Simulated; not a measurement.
# O6HSr2Ni, a composed functional: a self-consistent calculation at fixed positions

Program: an electronic-structure code (development build), plane waves with its own PAW datasets. The cell is a known structure type with other elements put in, at an estimated volume. It was generated, and needn't be a real material.

## Input

Lengths are in Å, energies in eV and positions fractional. Keys for the starting density, mixing and convergence are left out.

```yaml
crystal:
  lattice:
    - [0.0, 5.48397, 0.0]
    - [5.48397, 0.0, 0.0]
    - [2.741985, 2.741985, -3.904483]
  atoms:
    - { symbol: O, position: [0.227, 0.289, 0.0] }
    - { symbol: O, position: [0.289, 0.773, 0.0] }
    - { symbol: O, position: [0.773, 0.711, 0.0] }
    - { symbol: O, position: [0.711, 0.227, 0.0] }
    - { symbol: O, position: [0.255, 0.255, 0.49] }
    - { symbol: O, position: [0.745, 0.745, 0.51] }
    - { symbol: H, position: [0.5, 0.5, 0.0] }
    - { symbol: Sr, position: [0.75, 0.25, 0.5] }
    - { symbol: Sr, position: [0.25, 0.75, 0.5] }
    - { symbol: Ni, position: [0.0, 0.0, 0.0] }
kpoints:
  mp_grid: { grid: [4, 4, 5], shift: [0.0, 0.0, 0.0] }
magnetization:
  spin_polarized: false
scf:
  occupations: { method: fermi_dirac, width: 0.013 }
  lower_state_search: "off"
hamiltonian:
  pseudopotentials: { kind: paw }
  xc:
    exchange: { pbe: { weight: 1.0, kappa: 0.512, mu: 0.2211 } }
    correlation: lyp
basis:
  ecutwfc: 420
```

## Result

- Free energy: -16320.5028 eV per cell, -1632.0503 eV per atom (its zero depends on the PAW datasets)
- Energy extrapolated to zero smearing: -16320.4925 eV per cell
- Valence electrons: 75
- k-points at the start of the run: 42
- Spin: not polarised

Electrons near each atom are the smooth valence density's integral over a sphere (radii in Å: O 0.95, H 0.66, Sr 1.40, Ni 1.38). The spheres may overlap, only waves up to 11 Å⁻¹ are summed, and the values aren't ionic charges.

| Atom | Electrons |
|---|---|
| O 1 | 5.45 |
| O 2 | 5.44 |
| O 3 | 5.45 |
| O 4 | 5.44 |
| O 5 | 5.45 |
| O 6 | 5.45 |
| H 7 | 0.32 |
| Sr 8 | 8.05 |
| Sr 9 | 8.05 |
| Ni 10 | 18.00 |

Long-wave Fourier components of the smooth valence density, as its integral over the cell times exp(-iG·r), in electrons:

| h k l | d, Å | Re | Im |
|---|---|---|---|
| 0 1 0 | 4.488 | 13.4 | 0.00 |
| 0 1 1 | 4.488 | 13.4 | 0.00 |
| 1 0 0 | 4.488 | 13.4 | 0.00 |
| 1 0 1 | 4.488 | 13.4 | 0.00 |
| 0 0 1 | 3.905 | 13.4 | 0.00 |
| 1 1 1 | 3.878 | 12.7 | 0.00 |
| 1 -1 0 | 3.878 | 12.7 | 0.00 |
| 1 1 0 | 2.751 | 12.6 | 0.00 |
| 1 1 2 | 2.751 | 12.6 | 0.00 |
| 1 -1 1 | 2.751 | 12.6 | 0.00 |
| 1 -1 -1 | 2.751 | 12.6 | 0.00 |
| 0 2 1 | 2.742 | 14.5 | 0.00 |
| 2 0 1 | 2.742 | 14.5 | 0.00 |
| 0 1 2 | 2.352 | 11.4 | 0.00 |

This state isn't known to be the ground state.
